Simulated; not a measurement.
# Ba2BiYO6, a composed functional: a self-consistent calculation at fixed positions

Program: an electronic-structure code (development build), plane waves with its own PAW datasets. The cell is disordered. It was generated, and needn't be a real material.

## Input

Lengths are in Å, energies in eV and positions fractional. Keys for the starting density, mixing and convergence are left out.

```yaml
crystal:
  lattice:
    - [5.330925, 0.336629, 0.552187]
    - [-0.9599, 5.709983, 1.122861]
    - [1.24869, 0.158848, 5.525578]
  atoms:
    - { symbol: Ba, position: [0.963223, 0.100706, 0.718391] }
    - { symbol: Ba, position: [0.693875, 0.609631, 0.557001] }
    - { symbol: Bi, position: [0.171657, 0.969514, 0.18578] }
    - { symbol: "Y", position: [0.066536, 0.565207, 0.965699] }
    - { symbol: O, position: [0.647885, 0.73558, 0.045673] }
    - { symbol: O, position: [0.349982, 0.260853, 0.859913] }
    - { symbol: O, position: [0.378441, 0.382205, 0.377658] }
    - { symbol: O, position: [0.779431, 0.25199, 0.326782] }
    - { symbol: O, position: [0.496576, 0.156634, 0.590734] }
    - { symbol: O, position: [0.603624, 0.36833, 0.086911] }
kpoints:
  mp_grid: { grid: [4, 3, 4], shift: [0.5, 0.5, 0.0] }
magnetization:
  spin_polarized: false
scf:
  occupations: { method: fermi_dirac }
  lower_state_search: "off"
hamiltonian:
  pseudopotentials: { kind: paw }
  xc: { exchange: { b88: 0.6, pbe: 0.4 }, correlation: pbe }
basis:
  ecutwfc: 420
```

## Result

- Free energy: -31604.3917 eV per cell, -3160.4392 eV per atom (its zero depends on the PAW datasets)
- Energy extrapolated to zero smearing: -31604.2773 eV per cell
- Valence electrons: 82
- k-points at the start of the run: 24
- Spin: not polarised

Electrons near each atom are the smooth valence density's integral over a sphere (radii in Å: Ba 1.40, Bi 1.40, Y 1.40, O 0.95). The spheres may overlap, only waves up to 11 Å⁻¹ are summed, and the values aren't ionic charges.

| Atom | Electrons |
|---|---|
| Ba 1 | 7.55 |
| Ba 2 | 7.48 |
| Bi 3 | 12.92 |
| Y 4 | 8.91 |
| O 5 | 5.48 |
| O 6 | 5.61 |
| O 7 | 5.41 |
| O 8 | 5.49 |
| O 9 | 5.44 |
| O 10 | 5.39 |

Long-wave Fourier components of the smooth valence density, as the integral over the cell of the density times exp(-iG·r), in electrons:

| h k l | d, Å | Re | Im |
|---|---|---|---|
| 0 1 0 | 5.741 | -1.23 | -11.8 |
| 0 0 1 | 5.242 | 7.46 | -6.16 |
| 1 0 0 | 5.030 | -2.11 | -1.07 |
| 1 0 1 | 4.472 | 4.25 | -6.28 |
| 0 1 1 | 4.367 | -0.29 | 5.96 |
| 1 -1 0 | 4.096 | 10.9 | -16.7 |
| 1 1 1 | 3.620 | -10.2 | -13.6 |
| 1 1 0 | 3.533 | 3.98 | -0.17 |
| 0 1 -1 | 3.513 | -4.20 | 9.22 |
| 1 -1 1 | 3.443 | -8.19 | -0.70 |
| 1 0 -1 | 3.134 | 6.45 | -4.58 |
| 1 -1 -1 | 3.048 | 5.74 | -3.44 |
| 0 2 0 | 2.870 | -2.50 | -2.38 |
| 0 2 1 | 2.782 | 14.3 | 0.80 |

This state isn't known to be the ground state.
